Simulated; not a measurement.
# ThAg2, PBE: a self-consistent calculation at fixed positions

Program: an electronic-structure code (development build), plane waves with its own PAW datasets. The cell is a known structure type with other elements put in, at an estimated volume. It was generated, and needn't be a real material.

## Input

Lengths are in Å, energies in eV and positions fractional. Keys for the starting density, mixing and convergence are left out.

```yaml
crystal:
  lattice:
    - [-2.408046, 2.408046, 2.954261]
    - [2.408046, -2.408046, 2.954261]
    - [2.408046, 2.408046, -2.954261]
  atoms:
    - { symbol: Th, position: [0.0, 0.0, 0.0] }
    - { symbol: Ag, position: [0.75, 0.25, 0.5] }
    - { symbol: Ag, position: [0.25, 0.75, 0.5] }
kpoints:
  mp_grid: { grid: [5, 5, 5], shift: [0.5, 0.5, 0.5] }
magnetization:
  spin_polarized: false
scf:
  occupations: { method: methfessel_paxton, width: 0.0264 }
  lower_state_search: "off"
hamiltonian:
  pseudopotentials: { kind: paw }
  xc: pbe
basis:
  ecutwfc: 420
```

## Result

- Free energy: -28412.6287 eV per cell, -9470.8762 eV per atom (its zero depends on the PAW datasets)
- Energy extrapolated to zero smearing: -28412.6285 eV per cell
- Valence electrons: 50
- k-points at the start of the run: 18
- Spin: not polarised

Electrons near each atom are the smooth valence density's integral over a sphere (radii in Å: Th 1.40, Ag 1.40). The spheres may overlap, only waves up to 11 Å⁻¹ are summed, and the values aren't ionic charges.

| Atom | Electrons |
|---|---|
| Th 1 | 8.75 |
| Ag 2 | 18.37 |
| Ag 3 | 18.37 |

Long-wave Fourier components of the smooth valence density, as the integral over the cell of the density times exp(-iG·r), in electrons:

| h k l | d, Å | Re | Im |
|---|---|---|---|
| 0 1 0 | 3.733 | 5.48 | 0.00 |
| 0 1 -1 | 3.733 | 5.48 | 0.00 |
| 1 0 0 | 3.733 | 5.48 | 0.00 |
| 1 0 -1 | 3.733 | 5.48 | 0.00 |
| 0 0 1 | 3.405 | -22.6 | 0.00 |
| 1 -1 0 | 3.405 | -22.6 | 0.00 |
| 1 1 -1 | 2.954 | -21.1 | 0.00 |
| 1 -1 1 | 2.408 | 22.9 | 0.00 |
| 1 -1 -1 | 2.408 | 22.9 | 0.00 |
| 0 2 -1 | 2.232 | 20.8 | 0.00 |
| 1 1 0 | 2.232 | 20.8 | 0.00 |
| 1 1 -2 | 2.232 | 20.8 | 0.00 |
| 2 0 -1 | 2.232 | 20.8 | 0.00 |
| 0 1 1 | 2.024 | 1.04 | 0.00 |

This state isn't known to be the ground state.
